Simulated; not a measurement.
# BeSe, HSE06 with spin-orbit coupling: a self-consistent calculation at fixed positions

Program: an electronic-structure code (development build), plane waves with its own PAW datasets. The cell is a known structure type with other elements put in, at an estimated volume. It was generated, and needn't be a real material.

## Input

Lengths are in Å, energies in eV and positions fractional. Keys for the starting density, mixing and convergence are left out.

```yaml
crystal:
  lattice:
    - [0.0, 2.567851, 2.567851]
    - [2.567851, 0.0, 2.567851]
    - [2.567851, 2.567851, 0.0]
  atoms:
    - { symbol: Be, position: [0.0, 0.0, 0.0] }
    - { symbol: Se, position: [0.25, 0.25, 0.25] }
kpoints:
  mp_grid: { grid: [4, 4, 4], shift: [0, 0, 0] }
magnetization:
  noncollinear: true
  spin_orbit: true
scf:
  occupations: { method: fermi_dirac }
hamiltonian:
  pseudopotentials: { kind: paw_fr }
  xc: hse06
basis:
  ecutwfc: 420
```

## Result

The hybrid ran on the mesh above. Its free energy and density were then corrected to a 6×6×6 mesh, by adding the change that a PBE run showed between the two meshes.

- Free energy: -5564.4206 eV per cell, -2782.2103 eV per atom (its zero depends on the PAW datasets)
- Valence electrons: 18
- k-points at the start of the run: 8
- Spin: spinor wavefunctions, with every site's spin moment under 0.01 μB

Electrons near each atom are the smooth valence density's integral over a sphere (radii in Å: Be 1.31, Se 1.40). The spheres may overlap, only waves up to 11 Å⁻¹ are summed, and the values aren't ionic charges.

| Atom | Electrons |
|---|---|
| Be 1 | 2.17 |
| Se 2 | 15.28 |

Long-wave Fourier components of the smooth valence density, as its integral over the cell times exp(-iG·r), in electrons:

| h k l | d, Å | Re | Im |
|---|---|---|---|
| 0 0 1 | 2.965 | 0.53 | -10.8 |
| 0 1 0 | 2.965 | 0.53 | -10.8 |
| 1 0 0 | 2.965 | 0.53 | -10.8 |
| 1 1 1 | 2.965 | 0.53 | 10.8 |
| 0 1 1 | 2.568 | -9.44 | 0.00 |
| 1 0 1 | 2.568 | -9.44 | 0.00 |
| 1 1 0 | 2.568 | -9.44 | 0.00 |
| 0 1 -1 | 1.816 | 7.00 | 0.00 |
| 1 0 -1 | 1.816 | 7.00 | 0.00 |
| 1 1 2 | 1.816 | 7.00 | 0.00 |
| 1 2 1 | 1.816 | 7.00 | 0.00 |
| 1 -1 0 | 1.816 | 7.00 | 0.00 |
| 2 1 1 | 1.816 | 7.00 | 0.00 |
| 0 1 2 | 1.548 | -0.11 | 5.78 |

This state isn't known to be the ground state.
